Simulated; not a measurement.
# Ta2Te6Fe2, r2SCAN: a self-consistent calculation at fixed positions

Program: an electronic-structure code (development build), plane waves with its own PAW datasets. The cell is a crystal's, with a point defect. It was generated, and needn't be a real material.

## Input

Lengths are in Å, energies in eV and positions fractional. Keys for the starting density, mixing and convergence are left out.

```yaml
crystal:
  lattice:
    - [7.413641, -0.01144, 0.001702]
    - [-0.005599, 3.611769, -0.053397]
    - [-3.271679, -0.133619, 9.48776]
  atoms:
    - { symbol: Ta, position: [0.328807, 0.340972, 0.30167] }
    - { symbol: Ta, position: [0.650445, 0.820091, 0.699473] }
    - { symbol: Te, position: [0.942354, 0.374246, 0.17495] }
    - { symbol: Te, position: [0.078559, 0.872275, 0.813213] }
    - { symbol: Fe, position: [0.477935, 0.881637, 0.157946] }
    - { symbol: Te, position: [0.520054, 0.37007, 0.846896] }
    - { symbol: Te, position: [0.735123, 0.353253, 0.490669] }
    - { symbol: Te, position: [0.280104, 0.870024, 0.499092] }
    - { symbol: Fe, position: [0.117747, 0.90186, 0.078457] }
    - { symbol: Te, position: [0.891001, 0.375313, 0.911603] }
kpoints:
  mp_grid: { grid: [3, 5, 2], shift: [0.0, 0.0, 0.0] }
magnetization:
  spin_polarized: false
scf:
  occupations: { method: gaussian, width: 0.1213 }
  lower_state_search: "off"
hamiltonian:
  pseudopotentials: { kind: paw }
  xc: r2scan
basis:
  ecutwfc: 500
```

## Result

- Free energy: -70820.7514 eV per cell, -7082.0751 eV per atom (its zero depends on the PAW datasets)
- Energy extrapolated to zero smearing: -70820.7071 eV per cell
- Valence electrons: 154
- k-points at the start of the run: 16
- Spin: not polarised

Electrons near each atom are the smooth valence density's integral over a sphere (radii in Å: Ta 1.40, Te 1.40, Fe 1.40). The spheres may overlap, only waves up to 11 Å⁻¹ are summed, and the values aren't ionic charges.

| Atom | Electrons |
|---|---|
| Ta 1 | 11.03 |
| Ta 2 | 11.20 |
| Te 3 | 14.34 |
| Te 4 | 14.27 |
| Fe 5 | 15.19 |
| Te 6 | 14.33 |
| Te 7 | 14.08 |
| Te 8 | 14.25 |
| Fe 9 | 15.96 |
| Te 10 | 14.59 |

Long-wave Fourier components of the smooth valence density, as the integral over the cell of the density times exp(-iG·r), in electrons:

| h k l | d, Å | Re | Im |
|---|---|---|---|
| 0 0 1 | 9.485 | 18.2 | -0.46 |
| 1 0 0 | 7.009 | 3.02 | -3.80 |
| 1 0 -1 | 6.794 | 40.5 | -1.58 |
| 1 0 1 | 4.922 | 2.10 | -1.61 |
| 0 0 2 | 4.743 | -3.14 | -0.67 |
| 1 0 -2 | 4.703 | 11.8 | 0.99 |
| 2 0 -1 | 3.703 | 22.7 | -3.52 |
| 0 1 0 | 3.611 | 4.34 | 0.13 |
| 2 0 0 | 3.504 | 12.2 | -1.97 |
| 1 0 2 | 3.442 | 5.78 | 0.16 |
| 0 1 -1 | 3.408 | 8.34 | 1.91 |
| 2 0 -2 | 3.397 | -20.3 | 6.87 |
| 0 1 1 | 3.342 | -3.46 | -1.39 |
| 1 0 -3 | 3.316 | 9.22 | 2.52 |

This state isn't known to be the ground state. Spin polarisation was switched off, and a magnetic state may lie much lower.
